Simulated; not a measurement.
# B3NaSr4N6, a composed functional: a self-consistent calculation at fixed positions

Program: an electronic-structure code (development build), plane waves with its own PAW datasets. The cell is a known structure type with other elements put in, then strained and with its atoms displaced. It was generated, and needn't be a real material.

## Input

Lengths are in Å, energies in eV and positions fractional. Keys for the starting density, mixing and convergence are left out.

```yaml
crystal:
  lattice:
    - [-3.894581, 3.894878, 3.92539]
    - [3.84696, -3.906592, 3.889484]
    - [3.95475, 3.966762, -3.937105]
  atoms:
    - { symbol: B, position: [0.995282, 0.496252, 0.500253] }
    - { symbol: B, position: [0.513313, 0.000697, 0.510726] }
    - { symbol: B, position: [0.503287, 0.506219, 0.006453] }
    - { symbol: Na, position: [0.992284, 0.995979, 0.001501] }
    - { symbol: Sr, position: [0.505129, 0.51685, 0.494298] }
    - { symbol: Sr, position: [0.493831, 0.9856, 0.980663] }
    - { symbol: Sr, position: [0.992025, 0.99018, 0.497811] }
    - { symbol: Sr, position: [0.007326, 0.520688, 0.997588] }
    - { symbol: "N", position: [0.001722, 0.32875, 0.328655] }
    - { symbol: "N", position: [0.329847, 0.007249, 0.33195] }
    - { symbol: "N", position: [0.00128, 0.668273, 0.673921] }
    - { symbol: "N", position: [0.661767, 0.998807, 0.669743] }
    - { symbol: "N", position: [0.33906, 0.331794, 0.00394] }
    - { symbol: "N", position: [0.659488, 0.6656, 0.994084] }
kpoints:
  mp_grid: { grid: [3, 4, 3], shift: [0.5, 0.5, 0.0] }
magnetization:
  spin_polarized: false
scf:
  occupations: { method: gaussian, width: 0.0233 }
  lower_state_search: "off"
hamiltonian:
  pseudopotentials: { kind: paw }
  xc: { exchange: rpbe, correlation: lyp }
basis:
  ecutwfc: 420
```

## Result

- Free energy: -18492.8991 eV per cell, -1320.9214 eV per atom (its zero depends on the PAW datasets)
- Energy extrapolated to zero smearing: -18492.8991 eV per cell
- Valence electrons: 88
- k-points at the start of the run: 18
- Spin: not polarised

Electrons near each atom are the smooth valence density's integral over a sphere (radii in Å: B 1.15, Na 1.40, Sr 1.40, N 1.02). The spheres may overlap, only waves up to 11 Å⁻¹ are summed, and the values aren't ionic charges.

| Atom | Electrons |
|---|---|
| B 1 | 4.45 |
| B 2 | 4.56 |
| B 3 | 4.74 |
| Na 4 | 8.34 |
| Sr 5 | 8.01 |
| Sr 6 | 8.01 |
| Sr 7 | 7.99 |
| Sr 8 | 8.00 |
| N 9 | 5.04 |
| N 10 | 4.93 |
| N 11 | 5.11 |
| N 12 | 5.26 |
| N 13 | 5.10 |
| N 14 | 5.16 |

Long-wave Fourier components of the smooth valence density, as its integral over the cell times exp(-iG·r), in electrons:

| h k l | d, Å | Re | Im |
|---|---|---|---|
| 0 0 1 | 5.580 | 6.20 | 0.70 |
| 1 0 -1 | 5.555 | 6.02 | 0.01 |
| 0 1 -1 | 5.550 | 6.42 | -0.12 |
| 1 0 0 | 5.534 | 5.37 | 0.38 |
| 1 -1 0 | 5.495 | 6.17 | 0.43 |
| 0 1 0 | 5.487 | 6.00 | 2.82 |
| 1 -1 1 | 3.930 | 1.03 | -2.24 |
| 1 1 -1 | 3.907 | 1.49 | 2.34 |
| 1 -1 -1 | 3.900 | 0.96 | 1.27 |
| 0 1 -2 | 3.228 | -5.54 | 1.48 |
| 1 0 -2 | 3.221 | -6.08 | 1.46 |
| 1 1 -2 | 3.217 | -5.42 | 1.28 |
| 1 0 1 | 3.209 | -6.22 | -1.23 |
| 2 0 -1 | 3.194 | -5.51 | -0.09 |

This state isn't known to be the ground state.
